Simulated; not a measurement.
# Ba2Mg6MnMo, r2SCAN: a self-consistent calculation at fixed positions

Program: an electronic-structure code (development build), plane waves with its own PAW datasets. The cell is a known structure type with other elements put in, at an estimated volume. It was generated, and needn't be a real material.

## Input

Lengths are in Å, energies in eV and positions fractional. Keys for the starting density, mixing and convergence are left out.

```yaml
crystal:
  lattice:
    - [0.0, 4.55247, 4.55247]
    - [4.55247, 0.0, 4.55247]
    - [4.55247, 4.55247, 0.0]
  atoms:
    - { symbol: Ba, position: [0.25, 0.25, 0.25] }
    - { symbol: Ba, position: [0.75, 0.75, 0.75] }
    - { symbol: Mg, position: [0.75, 0.25, 0.25] }
    - { symbol: Mg, position: [0.25, 0.75, 0.25] }
    - { symbol: Mg, position: [0.25, 0.75, 0.75] }
    - { symbol: Mg, position: [0.75, 0.25, 0.75] }
    - { symbol: Mg, position: [0.25, 0.25, 0.75] }
    - { symbol: Mg, position: [0.75, 0.75, 0.25] }
    - { symbol: Mn, position: [0.0, 0.0, 0.0] }
    - { symbol: Mo, position: [0.5, 0.5, 0.5] }
kpoints:
  mp_grid: { grid: [4, 4, 4], shift: [0.0, 0.0, 0.0] }
magnetization:
  spin_polarized: false
scf:
  occupations: { method: fermi_dirac }
  lower_state_search: "off"
hamiltonian:
  pseudopotentials: { kind: paw }
  xc: r2scan
basis:
  ecutwfc: 500
```

## Result

- Free energy: -32345.7614 eV per cell, -3234.5761 eV per atom (its zero depends on the PAW datasets)
- Energy extrapolated to zero smearing: -32345.6007 eV per cell
- Valence electrons: 109
- k-points at the start of the run: 8
- Spin: not polarised

Electrons near each atom are the smooth valence density's integral over a sphere (radii in Å: Ba 1.40, Mg 1.40, Mn 1.40, Mo 1.40). The spheres may overlap, only waves up to 11 Å⁻¹ are summed, and the values aren't ionic charges.

| Atom | Electrons |
|---|---|
| Ba 1 | 7.54 |
| Ba 2 | 7.54 |
| Mg 3 | 9.58 |
| Mg 4 | 9.58 |
| Mg 5 | 9.58 |
| Mg 6 | 9.58 |
| Mg 7 | 9.58 |
| Mg 8 | 9.58 |
| Mn 9 | 15.00 |
| Mo 10 | 13.41 |

Long-wave Fourier components of the smooth valence density, as its integral over the cell times exp(-iG·r), in electrons:

| h k l | d, Å | Re | Im |
|---|---|---|---|
| 0 0 1 | 5.257 | 1.74 | 0.00 |
| 0 1 0 | 5.257 | 1.74 | 0.00 |
| 1 0 0 | 5.257 | 1.74 | 0.00 |
| 1 1 1 | 5.257 | 1.74 | 0.00 |
| 0 1 1 | 4.553 | 28.4 | 0.00 |
| 1 0 1 | 4.553 | 28.4 | 0.00 |
| 1 1 0 | 4.553 | 28.4 | 0.00 |
| 1 2 1 | 3.219 | 12.5 | 0.00 |
| 2 1 1 | 3.219 | 12.5 | 0.00 |
| 0 1 -1 | 3.219 | 12.5 | 0.00 |
| 1 0 -1 | 3.219 | 12.5 | 0.00 |
| 1 1 2 | 3.219 | 12.5 | 0.00 |
| 1 -1 0 | 3.219 | 12.5 | 0.00 |
| 0 1 2 | 2.745 | 2.79 | 0.00 |

This state isn't known to be the ground state.
